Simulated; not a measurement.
# ZrKB2O6, r2SCAN: a self-consistent calculation at fixed positions

Program: an electronic-structure code (development build), plane waves with its own PAW datasets. The cell is a crystal's, with a point defect. It was generated, and needn't be a real material.

## Input

Lengths are in Å, energies in eV and positions fractional. Keys for the starting density, mixing and convergence are left out.

```yaml
crystal:
  lattice:
    - [2.617912, 4.597974, -0.02659]
    - [-2.747095, 4.672558, -0.03165]
    - [0.048654, -3.127343, 5.933855]
  atoms:
    - { symbol: Zr, position: [0.994634, 0.0054, 0.997131] }
    - { symbol: K, position: [0.197702, 0.230073, 0.641218] }
    - { symbol: B, position: [0.394868, 0.398313, 0.204539] }
    - { symbol: B, position: [0.608803, 0.594276, 0.790994] }
    - { symbol: O, position: [0.250105, 0.251451, 0.194096] }
    - { symbol: O, position: [0.720448, 0.255095, 0.230491] }
    - { symbol: O, position: [0.243992, 0.695512, 0.203251] }
    - { symbol: O, position: [0.290228, 0.750565, 0.786554] }
    - { symbol: O, position: [0.758777, 0.745216, 0.791245] }
    - { symbol: O, position: [0.756972, 0.27865, 0.780004] }
kpoints:
  mp_grid: { grid: [4, 4, 3], shift: [0.0, 0.0, 0.0] }
magnetization:
  spin_polarized: false
scf:
  occupations: { method: tetrahedron }
  lower_state_search: "off"
hamiltonian:
  pseudopotentials: { kind: paw }
  xc: r2scan
basis:
  ecutwfc: 500
```

## Result

- Free energy: -9472.2002 eV per cell, -947.2200 eV per atom (its zero depends on the PAW datasets)
- Valence electrons: 63
- k-points at the start of the run: 26
- Spin: not polarised

Electrons near each atom are the smooth valence density's integral over a sphere (radii in Å: Zr 1.40, K 1.40, B 1.15, O 0.95). The spheres may overlap, only waves up to 11 Å⁻¹ are summed, and the values aren't ionic charges.

| Atom | Electrons |
|---|---|
| Zr 1 | 10.23 |
| K 2 | 7.85 |
| B 3 | 5.11 |
| B 4 | 4.55 |
| O 5 | 5.91 |
| O 6 | 5.75 |
| O 7 | 5.79 |
| O 8 | 5.81 |
| O 9 | 5.88 |
| O 10 | 5.81 |

Long-wave Fourier components of the smooth valence density, as its integral over the cell times exp(-iG·r), in electrons:

| h k l | d, Å | Re | Im |
|---|---|---|---|
| 0 0 1 | 5.914 | 13.9 | 6.17 |
| 0 1 0 | 4.534 | 2.93 | -7.13 |
| 1 1 -1 | 4.497 | 2.48 | 6.43 |
| 1 0 0 | 4.436 | 5.85 | -5.82 |
| 0 1 -1 | 4.166 | 13.2 | 2.69 |
| 1 1 0 | 4.086 | 12.5 | -2.31 |
| 1 0 -1 | 4.083 | 12.7 | 0.72 |
| 1 1 -2 | 3.224 | -3.18 | -5.60 |
| 0 1 1 | 3.213 | -2.15 | 4.97 |
| 1 0 1 | 3.181 | -2.25 | 3.46 |
| 0 0 2 | 2.957 | -20.7 | -5.31 |
| 0 1 -2 | 2.842 | 18.5 | 1.08 |
| 1 0 -2 | 2.813 | 18.8 | 1.26 |
| 1 1 1 | 2.800 | 16.6 | -1.64 |

This state isn't known to be the ground state.
